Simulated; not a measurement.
# AgLu, PBE: a self-consistent calculation at fixed positions

Program: an electronic-structure code (development build), plane waves with its own PAW datasets. The cell is a known structure type with other elements put in, then strained and with its atoms displaced. It was generated, and needn't be a real material.

## Input

Lengths are in Å, energies in eV and positions fractional. Keys for the starting density, mixing and convergence are left out.

```yaml
crystal:
  lattice:
    - [3.20192, 0.020533, 0.054396]
    - [0.020533, 3.139333, 0.065809]
    - [0.076421, 0.092455, 4.396077]
  atoms:
    - { symbol: Ag, position: [0.010102, 0.006013, 0.999413] }
    - { symbol: Lu, position: [0.481531, 0.476434, 0.508313] }
kpoints:
  mp_grid: { grid: [6, 6, 4], shift: [0.5, 0.0, 0.0] }
magnetization:
  spin_polarized: false
scf:
  occupations: { method: fermi_dirac }
  lower_state_search: "off"
hamiltonian:
  pseudopotentials: { kind: paw }
  xc: pbe
basis:
  ecutwfc: 420
```

## Result

- Free energy: -22323.3143 eV per cell, -11161.6571 eV per atom (its zero depends on the PAW datasets)
- Energy extrapolated to zero smearing: -22323.2885 eV per cell
- Valence electrons: 44
- k-points at the start of the run: 72
- Spin: not polarised

Electrons near each atom are the smooth valence density's integral over a sphere (radii in Å: Ag 1.40, Lu 1.40). The spheres may overlap, only waves up to 11 Å⁻¹ are summed, and the values aren't ionic charges.

| Atom | Electrons |
|---|---|
| Ag 1 | 18.13 |
| Lu 2 | 22.90 |

Long-wave Fourier components of the smooth valence density, as its integral over the cell times exp(-iG·r), in electrons:

| h k l | d, Å | Re | Im |
|---|---|---|---|
| 0 0 1 | 4.391 | -4.89 | 1.13 |
| 1 0 0 | 3.200 | -4.42 | -2.90 |
| 0 1 0 | 3.137 | -4.30 | -3.09 |
| 1 0 1 | 2.629 | 27.0 | 0.33 |
| 0 1 1 | 2.604 | 26.8 | 1.12 |
| 1 0 -1 | 2.546 | 26.1 | 1.84 |
| 0 1 -1 | 2.504 | 25.7 | 2.58 |
| 1 1 0 | 2.254 | 23.2 | 2.68 |
| 1 -1 0 | 2.227 | 23.4 | -0.69 |
| 0 0 2 | 2.196 | 23.0 | -1.36 |
| 1 1 1 | 2.050 | -4.13 | -3.56 |
| 1 -1 -1 | 1.991 | -4.33 | -0.50 |
| 1 -1 1 | 1.982 | -4.28 | 0.87 |
| 1 1 -1 | 1.963 | -3.74 | -4.69 |

This state isn't known to be the ground state.
